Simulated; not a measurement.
# Li2Ag2Se2F2, LDA with spin-orbit coupling: a self-consistent calculation at fixed positions

Program: an electronic-structure code (development build), plane waves with its own PAW datasets. The cell is a known structure type with other elements put in, at an estimated volume. It was generated, and needn't be a real material.

## Input

Lengths are in Å, energies in eV and positions fractional. Keys for the starting density, mixing and convergence are left out.

```yaml
crystal:
  lattice:
    - [3.769374, 0.0, 0.0]
    - [0.0, 3.769374, 0.0]
    - [0.0, 0.0, 8.364219]
  atoms:
    - { symbol: Li, position: [0.25, 0.25, 0.34758] }
    - { symbol: Li, position: [0.75, 0.75, 0.65242] }
    - { symbol: Ag, position: [0.75, 0.25, 0.0] }
    - { symbol: Ag, position: [0.25, 0.75, 0.0] }
    - { symbol: Se, position: [0.75, 0.75, 0.1968] }
    - { symbol: Se, position: [0.25, 0.25, 0.8032] }
    - { symbol: F, position: [0.75, 0.25, 0.5] }
    - { symbol: F, position: [0.25, 0.75, 0.5] }
kpoints:
  mp_grid: { grid: [5, 5, 2], shift: [0.5, 0.5, 0.5] }
magnetization:
  noncollinear: true
  spin_orbit: true
scf:
  occupations: { method: fermi_dirac }
hamiltonian:
  pseudopotentials: { kind: paw_fr }
  xc: lda
basis:
  ecutwfc: 420
```

## Result

- Free energy: -27680.1544 eV per cell, -3460.0193 eV per atom (its zero depends on the PAW datasets)
- Energy extrapolated to zero smearing: -27680.0760 eV per cell
- Valence electrons: 90
- k-points at the start of the run: 6
- Spin: spinor wavefunctions, with every site's spin moment under 0.01 μB

Electrons near each atom are the smooth valence density's integral over a sphere (radii in Å: Li 1.40, Ag 1.40, Se 1.40, F 0.96). The spheres may overlap, only waves up to 11 Å⁻¹ are summed, and the values aren't ionic charges.

| Atom | Electrons |
|---|---|
| Li 1 | 2.56 |
| Li 2 | 2.56 |
| Ag 3 | 18.52 |
| Ag 4 | 18.52 |
| Se 5 | 15.12 |
| Se 6 | 15.12 |
| F 7 | 6.60 |
| F 8 | 6.60 |

Long-wave Fourier components of the smooth valence density, as its integral over the cell times exp(-iG·r), in electrons:

| h k l | d, Å | Re | Im |
|---|---|---|---|
| 0 0 1 | 8.364 | 28.7 | 0.00 |
| 0 0 2 | 4.182 | 21.5 | 0.00 |
| 0 1 1 | 3.437 | 19.0 | 0.00 |
| 0 1 -1 | 3.437 | -19.0 | 0.00 |
| 1 0 1 | 3.437 | 19.0 | 0.00 |
| 1 0 -1 | 3.437 | -19.0 | 0.00 |
| 0 1 2 | 2.800 | 16.2 | 0.00 |
| 0 1 -2 | 2.800 | -16.2 | 0.00 |
| 1 0 2 | 2.800 | 16.2 | 0.00 |
| 1 0 -2 | 2.800 | -16.2 | 0.00 |
| 0 0 3 | 2.788 | -0.87 | 0.00 |
| 1 1 0 | 2.665 | 9.71 | 0.00 |
| 1 -1 0 | 2.665 | -9.71 | 0.00 |
| 1 1 1 | 2.539 | 7.65 | 0.00 |

This state isn't known to be the ground state.
